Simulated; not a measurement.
# Br6H2Rb2, r2SCAN: a self-consistent calculation at fixed positions

Program: an electronic-structure code (development build), plane waves with its own PAW datasets. The cell is a known structure type with other elements put in, then strained and with its atoms displaced. It was generated, and needn't be a real material.

## Input

Lengths are in Å, energies in eV and positions fractional. Keys for the starting density, mixing and convergence are left out.

```yaml
crystal:
  lattice:
    - [3.753575, 6.307062, -0.040596]
    - [-3.76034, 6.310968, -0.03144]
    - [-0.007602, -0.034533, 6.068389]
  atoms:
    - { symbol: Br, position: [0.169566, 0.157273, 0.243509] }
    - { symbol: Br, position: [0.8512, 0.31625, 0.75257] }
    - { symbol: Br, position: [0.651128, 0.16609, 0.227209] }
    - { symbol: Br, position: [0.829581, 0.827557, 0.764711] }
    - { symbol: Br, position: [0.155258, 0.672638, 0.239435] }
    - { symbol: Br, position: [0.31974, 0.835444, 0.751411] }
    - { symbol: H, position: [0.013655, 0.014197, 0.990411] }
    - { symbol: H, position: [0.994639, 0.992434, 0.476162] }
    - { symbol: Rb, position: [0.314823, 0.320059, 0.769633] }
    - { symbol: Rb, position: [0.662469, 0.665148, 0.296266] }
kpoints:
  mp_grid: { grid: [3, 3, 3], shift: [0.0, 0.0, 0.5] }
magnetization:
  spin_polarized: false
scf:
  occupations: { method: cold, width: 0.037 }
  lower_state_search: "off"
hamiltonian:
  pseudopotentials: { kind: paw }
  xc: r2scan
basis:
  ecutwfc: 500
```

## Result

- Free energy: -23347.5564 eV per cell, -2334.7556 eV per atom (its zero depends on the PAW datasets)
- Energy extrapolated to zero smearing: -23347.5573 eV per cell
- Valence electrons: 62
- k-points at the start of the run: 14
- Spin: not polarised

Electrons near each atom are the smooth valence density's integral over a sphere (radii in Å: Br 1.40, H 0.66, Rb 1.40). The spheres may overlap, only waves up to 11 Å⁻¹ are summed, and the values aren't ionic charges.

| Atom | Electrons |
|---|---|
| Br 1 | 5.92 |
| Br 2 | 5.93 |
| Br 3 | 5.92 |
| Br 4 | 5.90 |
| Br 5 | 5.91 |
| Br 6 | 5.93 |
| H 7 | 0.33 |
| H 8 | 0.32 |
| Rb 9 | 7.45 |
| Rb 10 | 7.44 |

Long-wave Fourier components of the smooth valence density, as its integral over the cell times exp(-iG·r), in electrons:

| h k l | d, Å | Re | Im |
|---|---|---|---|
| 0 1 0 | 6.459 | 1.60 | -0.28 |
| 1 0 0 | 6.453 | 1.40 | -1.17 |
| 1 1 0 | 6.309 | -1.22 | -0.76 |
| 0 0 1 | 6.068 | 0.92 | 0.22 |
| 1 0 -1 | 4.438 | -1.86 | -3.14 |
| 0 1 -1 | 4.431 | -1.66 | -2.65 |
| 0 1 1 | 4.414 | 3.74 | -2.08 |
| 1 0 1 | 4.403 | 3.27 | -0.28 |
| 1 1 -1 | 4.399 | 1.68 | 3.70 |
| 1 1 1 | 4.349 | -0.76 | 1.97 |
| 1 -1 0 | 3.757 | 3.78 | -0.43 |
| 1 2 0 | 3.672 | 3.41 | 1.06 |
| 2 1 0 | 3.668 | 3.37 | -0.02 |
| 0 2 0 | 3.229 | -14.4 | -1.06 |

This state isn't known to be the ground state.
